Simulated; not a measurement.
# S4Cu2Al2, a composed functional: a self-consistent calculation at fixed positions

Program: an electronic-structure code (development build), plane waves with its own PAW datasets. The cell is a known structure type with other elements put in, at an estimated volume. It was generated, and needn't be a real material.

## Input

Lengths are in Å, energies in eV and positions fractional. Keys for the starting density, mixing and convergence are left out.

```yaml
crystal:
  lattice:
    - [0.0, 5.423613, 0.0]
    - [5.423613, 0.0, 0.0]
    - [2.711807, 2.711807, -5.272984]
  atoms:
    - { symbol: S, position: [0.375, 0.385, 0.75] }
    - { symbol: S, position: [0.615, 0.125, 0.25] }
    - { symbol: S, position: [0.875, 0.865, 0.75] }
    - { symbol: S, position: [0.135, 0.625, 0.25] }
    - { symbol: Cu, position: [0.0, 0.0, 0.0] }
    - { symbol: Cu, position: [0.75, 0.25, 0.5] }
    - { symbol: Al, position: [0.5, 0.5, 0.0] }
    - { symbol: Al, position: [0.25, 0.75, 0.5] }
kpoints:
  mp_grid: { grid: [4, 4, 4], shift: [0.0, 0.0, 0.0] }
magnetization:
  spin_polarized: false
scf:
  occupations: { method: fermi_dirac }
  lower_state_search: "off"
hamiltonian:
  pseudopotentials: { kind: paw }
  xc: { exchange: { rpbe: 0.13, pbe: 0.87 }, correlation: lyp }
basis:
  ecutwfc: 420
```

## Result

- Free energy: -17951.3148 eV per cell, -2243.9144 eV per atom (its zero depends on the PAW datasets)
- Energy extrapolated to zero smearing: -17951.3148 eV per cell
- Valence electrons: 68
- k-points at the start of the run: 13
- Spin: not polarised

Electrons near each atom are the smooth valence density's integral over a sphere (radii in Å: S 1.32, Cu 1.40, Al 1.40). The spheres may overlap, only waves up to 11 Å⁻¹ are summed, and the values aren't ionic charges.

| Atom | Electrons |
|---|---|
| S 1 | 5.53 |
| S 2 | 5.53 |
| S 3 | 5.53 |
| S 4 | 5.53 |
| Cu 5 | 18.65 |
| Cu 6 | 18.65 |
| Al 7 | 2.39 |
| Al 8 | 2.39 |

Long-wave Fourier components of the smooth valence density, as its integral over the cell times exp(-iG·r), in electrons:

| h k l | d, Å | Re | Im |
|---|---|---|---|
| 0 1 0 | 4.823 | 15.1 | -15.1 |
| 0 1 1 | 4.823 | 15.1 | 15.1 |
| 1 0 0 | 4.823 | 15.1 | 15.1 |
| 1 0 1 | 4.823 | 15.1 | -15.1 |
| 1 1 0 | 3.102 | 30.7 | 11.3 |
| 1 1 2 | 3.102 | 30.7 | -11.3 |
| 1 -1 1 | 3.102 | 30.7 | 11.3 |
| 1 -1 -1 | 3.102 | 30.7 | -11.3 |
| 0 1 2 | 2.950 | 14.3 | -14.3 |
| 1 0 2 | 2.950 | 14.3 | 14.3 |
| 0 1 -1 | 2.950 | 14.3 | 14.3 |
| 1 0 -1 | 2.950 | 14.3 | -14.3 |
| 0 2 1 | 2.712 | 19.7 | 0.00 |
| 2 0 1 | 2.712 | 19.7 | 0.00 |

This state isn't known to be the ground state.
